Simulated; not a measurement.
# Er2Cl2O4H4, r2SCAN: a self-consistent calculation at fixed positions

Program: an electronic-structure code (development build), plane waves with its own PAW datasets. The cell is strained, with displaced atoms. It was generated, and needn't be a real material.

## Input

Lengths are in Å, energies in eV and positions fractional. Keys for the starting density, mixing and convergence are left out.

```yaml
crystal:
  lattice:
    - [6.02242, 0.259388, 0.124447]
    - [0.150024, 3.495594, -0.010653]
    - [-1.664296, -0.095901, 6.337794]
  atoms:
    - { symbol: Er, position: [0.280011, 0.247876, 0.106967] }
    - { symbol: Er, position: [0.724105, 0.754564, 0.894252] }
    - { symbol: Cl, position: [0.232821, 0.749043, 0.436406] }
    - { symbol: Cl, position: [0.765193, 0.256548, 0.581747] }
    - { symbol: O, position: [0.101427, 0.757669, 0.913142] }
    - { symbol: O, position: [0.891831, 0.245763, 0.096225] }
    - { symbol: H, position: [0.122469, 0.739467, 0.763463] }
    - { symbol: H, position: [0.867995, 0.256378, 0.230388] }
    - { symbol: O, position: [0.548406, 0.752104, 0.156984] }
    - { symbol: O, position: [0.456147, 0.236591, 0.846803] }
    - { symbol: H, position: [0.658044, 0.747015, 0.298102] }
    - { symbol: H, position: [0.352954, 0.229749, 0.699217] }
kpoints:
  mp_grid: { grid: [3, 5, 3], shift: [0.5, 0.5, 0.5] }
magnetization:
  spin_polarized: false
scf:
  occupations: { method: fermi_dirac, width: 0.0439 }
  lower_state_search: standard
hamiltonian:
  pseudopotentials: { kind: paw }
  xc: r2scan
basis:
  ecutwfc: 500
```

## Result

- Free energy: -28712.0391 eV per cell, -2392.6699 eV per atom (its zero depends on the PAW datasets)
- Energy extrapolated to zero smearing: -28711.9027 eV per cell
- Valence electrons: 86
- k-points at the start of the run: 23
- Spin: not polarised

Electrons near each atom are the smooth valence density's integral over a sphere (radii in Å: Er 1.40, Cl 1.28, O 0.95, H 0.66). The spheres may overlap, only waves up to 11 Å⁻¹ are summed, and the values aren't ionic charges.

| Atom | Electrons |
|---|---|
| Er 1 | 20.02 |
| Er 2 | 20.07 |
| Cl 3 | 6.27 |
| Cl 4 | 6.30 |
| O 5 | 5.91 |
| O 6 | 5.99 |
| H 7 | 0.92 |
| H 8 | 1.18 |
| O 9 | 5.91 |
| O 10 | 5.90 |
| H 11 | 0.96 |
| H 12 | 0.92 |

Long-wave Fourier components of the smooth valence density, as the integral over the cell of the density times exp(-iG·r), in electrons:

| h k l | d, Å | Re | Im |
|---|---|---|---|
| 0 0 1 | 6.371 | 35.3 | 0.15 |
| 1 0 0 | 5.842 | -7.14 | 0.51 |
| 1 0 -1 | 4.913 | 14.4 | 0.35 |
| 1 0 1 | 3.879 | -20.5 | 0.69 |
| 0 1 0 | 3.486 | 1.28 | -0.01 |
| 0 0 2 | 3.185 | 10.2 | -0.81 |
| 1 0 -2 | 3.118 | 20.4 | -1.00 |
| 1 1 0 | 3.107 | -19.1 | 0.48 |
| 0 1 -1 | 3.069 | 13.5 | -0.52 |
| 0 1 1 | 3.047 | -11.2 | 0.35 |
| 1 1 -1 | 2.949 | -15.9 | 0.68 |
| 2 0 -1 | 2.926 | -15.0 | 0.63 |
| 2 0 0 | 2.921 | -23.9 | 0.53 |
| 1 -1 0 | 2.892 | 17.9 | -0.64 |

This state isn't known to be the ground state. Spin polarisation was switched off, and a magnetic state may lie much lower.
